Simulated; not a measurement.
# N2Ti2I2, a composed functional: a self-consistent calculation at fixed positions

Program: an electronic-structure code (development build), plane waves with its own PAW datasets. The cell is strained, with displaced atoms. It was generated, and needn't be a real material.

## Input

Lengths are in Å, energies in eV and positions fractional. Keys for the starting density, mixing and convergence are left out.

```yaml
crystal:
  lattice:
    - [3.846851, -0.013998, 0.002928]
    - [-0.012485, 3.423954, -0.007527]
    - [0.006653, -0.019176, 8.694665]
  atoms:
    - { symbol: "N", position: [0.992902, 0.975504, 0.976398] }
    - { symbol: "N", position: [0.503117, 0.479504, 0.003787] }
    - { symbol: Ti, position: [0.006607, 0.480647, 0.083526] }
    - { symbol: Ti, position: [0.514505, 0.0121, 0.915884] }
    - { symbol: I, position: [0.014808, 0.998008, 0.319978] }
    - { symbol: I, position: [0.503331, 0.474979, 0.67614] }
kpoints:
  mp_grid: { grid: [5, 5, 2], shift: [0.0, 0.0, 0.0] }
magnetization:
  spin_polarized: false
scf:
  occupations: { method: fermi_dirac }
  lower_state_search: "off"
hamiltonian:
  pseudopotentials: { kind: paw }
  xc: { exchange: pbe, correlation: lda }
basis:
  ecutwfc: 420
```

## Result

- Free energy: -20979.1234 eV per cell, -3496.5206 eV per atom (its zero depends on the PAW datasets)
- Energy extrapolated to zero smearing: -20979.1186 eV per cell
- Valence electrons: 68
- k-points at the start of the run: 26
- Spin: not polarised

Electrons near each atom are the smooth valence density's integral over a sphere (radii in Å: N 1.02, Ti 1.40, I 1.40). The spheres may overlap, only waves up to 11 Å⁻¹ are summed, and the values aren't ionic charges.

| Atom | Electrons |
|---|---|
| N 1 | 5.13 |
| N 2 | 5.20 |
| Ti 3 | 11.72 |
| Ti 4 | 12.15 |
| I 5 | 15.27 |
| I 6 | 15.27 |

Long-wave Fourier components of the smooth valence density, as its integral over the cell times exp(-iG·r), in electrons:

| h k l | d, Å | Re | Im |
|---|---|---|---|
| 0 0 1 | 8.695 | 14.9 | 0.50 |
| 0 0 2 | 4.347 | 1.24 | 0.68 |
| 1 0 0 | 3.847 | -0.03 | -0.18 |
| 1 0 1 | 3.520 | -1.49 | -27.2 |
| 1 0 -1 | 3.516 | 2.01 | 29.0 |
| 0 1 0 | 3.424 | 0.18 | -3.14 |
| 0 1 -1 | 3.191 | -1.19 | 10.4 |
| 0 1 1 | 3.181 | 1.52 | -11.5 |
| 0 0 3 | 2.898 | 25.7 | 1.96 |
| 1 0 2 | 2.883 | -0.47 | 5.05 |
| 1 0 -2 | 2.879 | -0.47 | -3.33 |
| 0 1 -2 | 2.696 | 1.08 | -26.8 |
| 0 1 2 | 2.684 | -2.27 | 27.0 |
| 1 -1 0 | 2.567 | 10.8 | -2.15 |

This state isn't known to be the ground state.
